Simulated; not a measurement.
# LiMg4Pd6Sn4, a composed functional: a self-consistent calculation at fixed positions

Program: an electronic-structure code (development build), plane waves with its own PAW datasets. The system is an isolated atom, molecule or cluster in a periodic box.

## Input

Lengths are in Å, energies in eV and positions fractional. Keys for the starting density, mixing and convergence are left out.

```yaml
crystal:
  lattice:
    - [16.003436, 0.0, 0.0]
    - [0.0, 15.289443, 0.0]
    - [0.0, 0.0, 15.086953]
  atoms:
    - { symbol: Li, position: [0.498590869, 0.504300515, 0.499004922] }
    - { symbol: Mg, position: [0.542805682, 0.666373436, 0.477681377] }
    - { symbol: Mg, position: [0.634780379, 0.402676169, 0.51732351] }
    - { symbol: Pd, position: [0.681258181, 0.568974938, 0.496706464], spin: 1 }
    - { symbol: Mg, position: [0.411570297, 0.449651981, 0.357320198] }
    - { symbol: Pd, position: [0.454198438, 0.615189807, 0.338104345], spin: 1 }
    - { symbol: Sn, position: [0.590435646, 0.517771946, 0.355032547] }
    - { symbol: Pd, position: [0.547926871, 0.349677749, 0.377513575], spin: 1 }
    - { symbol: Mg, position: [0.404393692, 0.484405685, 0.643229176] }
    - { symbol: Pd, position: [0.450905268, 0.651533003, 0.621940102], spin: 1 }
    - { symbol: Sn, position: [0.587034274, 0.55183968, 0.636910666] }
    - { symbol: Pd, position: [0.54105922, 0.388088364, 0.661895655], spin: 1 }
    - { symbol: Sn, position: [0.364691522, 0.601785105, 0.48191826] }
    - { symbol: Pd, position: [0.318741819, 0.433441095, 0.505800629], spin: 1 }
    - { symbol: Sn, position: [0.453254294, 0.333626564, 0.521785734] }
kpoints:
  mp_grid: { grid: [1, 1, 1], shift: [0.0, 0.0, 0.0] }
magnetization:
  spin_polarized: true
scf:
  occupations: { method: methfessel_paxton, width: 0.0461 }
hamiltonian:
  pseudopotentials: { kind: paw }
  xc: { exchange: pbe, correlation: lda }
total_charge: 1
basis:
  ecutwfc: 420
```

## Result

- Free energy: -74419.4429 eV per cell, -4961.2962 eV per atom (its zero depends on the PAW datasets)
- Energy extrapolated to zero smearing: -74419.4419 eV per cell
- Valence electrons: 206
- k-points at the start of the run: 1
- Spin: collinear

Electrons near each atom are the smooth valence density's integral over a sphere (radii in Å: Li 1.40, Mg 1.40, Pd 1.40, Sn 1.40). The spheres may overlap, only waves up to 11 Å⁻¹ are summed, and the values aren't ionic charges. The spin moments are the program's own, from other spheres that don't overlap.

| Atom | Electrons | Spin moment, μB |
|---|---|---|
| Li 1 | 3.16 | 0.09 |
| Mg 2 | 8.99 | 0.09 |
| Mg 3 | 8.97 | 0.09 |
| Pd 4 | 17.25 | 0.07 |
| Mg 5 | 8.95 | 0.09 |
| Pd 6 | 17.28 | 0.08 |
| Sn 7 | 12.30 | 0.11 |
| Pd 8 | 17.25 | 0.09 |
| Mg 9 | 8.97 | 0.08 |
| Pd 10 | 17.26 | 0.08 |
| Sn 11 | 12.33 | 0.09 |
| Pd 12 | 17.26 | 0.07 |
| Sn 13 | 12.32 | 0.10 |
| Pd 14 | 17.25 | 0.09 |
| Sn 15 | 12.29 | 0.11 |

Long-wave Fourier components of the smooth valence density, as its integral over the cell times exp(-iG·r), in electrons:

| h k l | d, Å | Re | Im |
|---|---|---|---|
| 1 0 0 | 16.003 | -163 | -1.17 |
| 0 1 0 | 15.289 | -158 | 1.79 |
| 0 0 1 | 15.087 | -158 | -0.18 |
| 1 1 0 | 11.055 | 122 | -0.81 |
| 1 -1 0 | 11.055 | 120 | 0.19 |
| 1 0 1 | 10.978 | 120 | 2.35 |
| 1 0 -1 | 10.978 | 120 | 2.13 |
| 0 1 1 | 10.739 | 121 | -0.66 |
| 0 1 -1 | 10.739 | 119 | -1.35 |
| 1 1 1 | 8.917 | -85.4 | -2.17 |
| 1 1 -1 | 8.917 | -86.2 | 0.40 |
| 1 -1 1 | 8.917 | -89.0 | -0.04 |
| 1 -1 -1 | 8.917 | -92.0 | -1.48 |
| 2 0 0 | 8.002 | 71.9 | 0.85 |

This state isn't known to be the ground state.
